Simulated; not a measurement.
# TeIBi, r2SCANh: a self-consistent calculation at fixed positions

Program: an electronic-structure code (development build), plane waves with its own PAW datasets. The cell matches entry 1523008 of the Crystallography Open Database, at 1.015 times its volume per atom.

## Input

Lengths are in Å, energies in eV and positions fractional. Keys for the starting density, mixing and convergence are left out.

```yaml
crystal:
  lattice:
    - [4.368039, 0.0, 0.0]
    - [-2.184019, 3.782836, 0.0]
    - [0.0, 0.0, 6.86966]
  atoms:
    - { symbol: Te, position: [0.6667, 0.3333, 0.4227] }
    - { symbol: I, position: [0.3333, 0.6667, 0.7214] }
    - { symbol: Bi, position: [0.0, 0.0, 0.0] }
kpoints:
  mp_grid: { grid: [3, 3, 2], shift: [0, 0, 0] }
magnetization:
  spin_polarized: false
scf:
  occupations: { method: fermi_dirac }
hamiltonian:
  pseudopotentials: { kind: paw }
  xc: r2scanh
basis:
  ecutwfc: 500
```

## Result

The hybrid ran on the mesh above. Its free energy and density were then corrected to a 5×5×3 mesh, by adding the change that an r2SCAN run showed between the two meshes.

- Free energy: -26931.3450 eV per cell, -8977.1150 eV per atom (its zero depends on the PAW datasets)
- Valence electrons: 48
- k-points at the start of the run: 8
- Spin: not polarised

Electrons near each atom are the smooth valence density's integral over a sphere (radii in Å: Te 1.40, I 1.40, Bi 1.40). The spheres may overlap, only waves up to 11 Å⁻¹ are summed, and the values aren't ionic charges.

| Atom | Electrons |
|---|---|
| Te 1 | 13.95 |
| I 2 | 14.97 |
| Bi 3 | 12.59 |

Long-wave Fourier components of the smooth valence density, as its integral over the cell times exp(-iG·r), in electrons:

| h k l | d, Å | Re | Im |
|---|---|---|---|
| 0 0 1 | 6.870 | -2.44 | 8.10 |
| 1 0 0 | 3.783 | -1.88 | -0.67 |
| 0 1 0 | 3.783 | -1.88 | 0.67 |
| 1 -1 0 | 3.783 | -1.89 | 0.67 |
| 0 0 2 | 3.435 | 4.34 | 4.85 |
| 1 0 1 | 3.314 | 27.4 | -9.09 |
| 1 0 -1 | 3.314 | 0.68 | -3.13 |
| 0 1 1 | 3.314 | 0.68 | 3.13 |
| 0 1 -1 | 3.314 | 27.4 | 9.09 |
| 1 -1 1 | 3.314 | 0.69 | 3.13 |
| 1 -1 -1 | 3.314 | 27.4 | 9.09 |
| 1 0 2 | 2.543 | 0.01 | 9.14 |
| 1 0 -2 | 2.543 | 16.5 | 12.6 |
| 0 1 2 | 2.543 | 16.5 | -12.6 |

This state isn't known to be the ground state.
